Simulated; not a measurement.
# Mn2P2Li2, a composed functional: a self-consistent calculation at fixed positions

Program: an electronic-structure code (development build), plane waves with its own PAW datasets. The cell is a slab in vacuum. It was generated, and needn't be a real material.

## Input

Lengths are in Å, energies in eV and positions fractional. Keys for the starting density, mixing and convergence are left out.

```yaml
crystal:
  lattice:
    - [3.992655, 0.0, 0.0]
    - [-0.107181, -4.067262, 0.0]
    - [0.0, 0.0, 14.417385]
  atoms:
    - { symbol: Mn, position: [0.96292, 0.978362, 0.14212] }
    - { symbol: Mn, position: [0.494581, 0.521974, 0.16415] }
    - { symbol: P, position: [0.473725, 0.979919, 0.047849] }
    - { symbol: P, position: [0.007882, 0.562902, 0.250534] }
    - { symbol: Li, position: [0.086534, 0.046941, 0.355642] }
    - { symbol: Li, position: [0.548928, 0.519223, 0.372033] }
kpoints:
  mp_grid: { grid: [5, 5, 1], shift: [0.5, 0.5, 0.0] }
magnetization:
  spin_polarized: false
scf:
  occupations: { method: fermi_dirac }
  lower_state_search: "off"
hamiltonian:
  pseudopotentials: { kind: paw }
  xc: { exchange: r2scan, correlation: pbesol }
basis:
  ecutwfc: 500
```

## Result

- Free energy: -9747.5510 eV per cell, -1624.5918 eV per atom (its zero depends on the PAW datasets)
- Energy extrapolated to zero smearing: -9747.3992 eV per cell
- Valence electrons: 46
- k-points at the start of the run: 13
- Spin: not polarised

Electrons near each atom are the smooth valence density's integral over a sphere (radii in Å: Mn 1.40, P 1.39, Li 1.40). The spheres may overlap, only waves up to 11 Å⁻¹ are summed, and the values aren't ionic charges.

| Atom | Electrons |
|---|---|
| Mn 1 | 14.42 |
| Mn 2 | 14.41 |
| P 3 | 4.34 |
| P 4 | 4.76 |
| Li 5 | 2.57 |
| Li 6 | 2.51 |

Long-wave Fourier components of the smooth valence density, as its integral over the cell times exp(-iG·r), in electrons:

| h k l | d, Å | Re | Im |
|---|---|---|---|
| 0 0 1 | 14.417 | 17.7 | -34.6 |
| 0 0 2 | 7.209 | -11.1 | -23.1 |
| 0 0 3 | 4.806 | -18.2 | -7.77 |
| 0 1 0 | 4.067 | 0.01 | 4.53 |
| 1 0 0 | 3.991 | -0.34 | 1.33 |
| 0 1 1 | 3.914 | 7.78 | 5.04 |
| 0 1 -1 | 3.914 | 0.53 | -0.30 |
| 1 0 1 | 3.847 | -0.05 | 0.54 |
| 1 0 -1 | 3.847 | -2.31 | 2.09 |
| 0 0 4 | 3.604 | -17.1 | 10.8 |
| 0 1 2 | 3.542 | 10.1 | -4.32 |
| 0 1 -2 | 3.542 | 3.35 | 1.01 |
| 1 0 2 | 3.492 | 0.81 | 0.08 |
| 1 0 -2 | 3.492 | -3.95 | -0.78 |

This state isn't known to be the ground state.
